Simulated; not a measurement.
# ZrGaNi2, PBE: a self-consistent calculation at fixed positions

Program: an electronic-structure code (development build), plane waves with its own PAW datasets. The cell matches entry 1522464 of the Crystallography Open Database, at 1.008 times its volume per atom.

## Input

Lengths are in Å, energies in eV and positions fractional. Keys for the starting density, mixing and convergence are left out.

```yaml
crystal:
  lattice:
    - [0.0, 3.059693, 3.059693]
    - [3.059693, 0.0, 3.059693]
    - [3.059693, 3.059693, 0.0]
  atoms:
    - { symbol: Zr, position: [0.5, 0.5, 0.5] }
    - { symbol: Ga, position: [0.0, 0.0, 0.0] }
    - { symbol: Ni, position: [0.25, 0.25, 0.25] }
    - { symbol: Ni, position: [0.75, 0.75, 0.75] }
kpoints:
  mp_grid: { grid: [5, 5, 5], shift: [0.0, 0.0, 0.0] }
magnetization:
  spin_polarized: false
scf:
  occupations: { method: fermi_dirac }
  lower_state_search: "off"
hamiltonian:
  pseudopotentials: { kind: paw }
  xc: pbe
basis:
  ecutwfc: 420
```

## Result

- Free energy: -19648.5040 eV per cell, -4912.1260 eV per atom (its zero depends on the PAW datasets)
- Energy extrapolated to zero smearing: -19648.4476 eV per cell
- Valence electrons: 61
- k-points at the start of the run: 10
- Spin: not polarised

Electrons near each atom are the smooth valence density's integral over a sphere (radii in Å: Zr 1.40, Ga 1.40, Ni 1.38). The spheres may overlap, only waves up to 11 Å⁻¹ are summed, and the values aren't ionic charges.

| Atom | Electrons |
|---|---|
| Zr 1 | 10.27 |
| Ga 2 | 12.24 |
| Ni 3 | 17.78 |
| Ni 4 | 17.78 |

Long-wave Fourier components of the smooth valence density, as its integral over the cell times exp(-iG·r), in electrons:

| h k l | d, Å | Re | Im |
|---|---|---|---|
| 0 0 1 | 3.533 | 2.85 | 0.00 |
| 0 1 0 | 3.533 | 2.85 | 0.00 |
| 1 0 0 | 3.533 | 2.85 | 0.00 |
| 1 1 1 | 3.533 | 2.85 | 0.00 |
| 0 1 1 | 3.060 | -12.3 | 0.00 |
| 1 0 1 | 3.060 | -12.3 | 0.00 |
| 1 1 0 | 3.060 | -12.3 | 0.00 |
| 0 1 -1 | 2.163 | 33.2 | 0.00 |
| 1 0 -1 | 2.163 | 33.2 | 0.00 |
| 1 1 2 | 2.163 | 33.2 | 0.00 |
| 1 2 1 | 2.163 | 33.2 | 0.00 |
| 1 -1 0 | 2.163 | 33.2 | 0.00 |
| 2 1 1 | 2.163 | 33.2 | 0.00 |
| 0 1 2 | 1.845 | 3.84 | 0.00 |

This state isn't known to be the ground state.
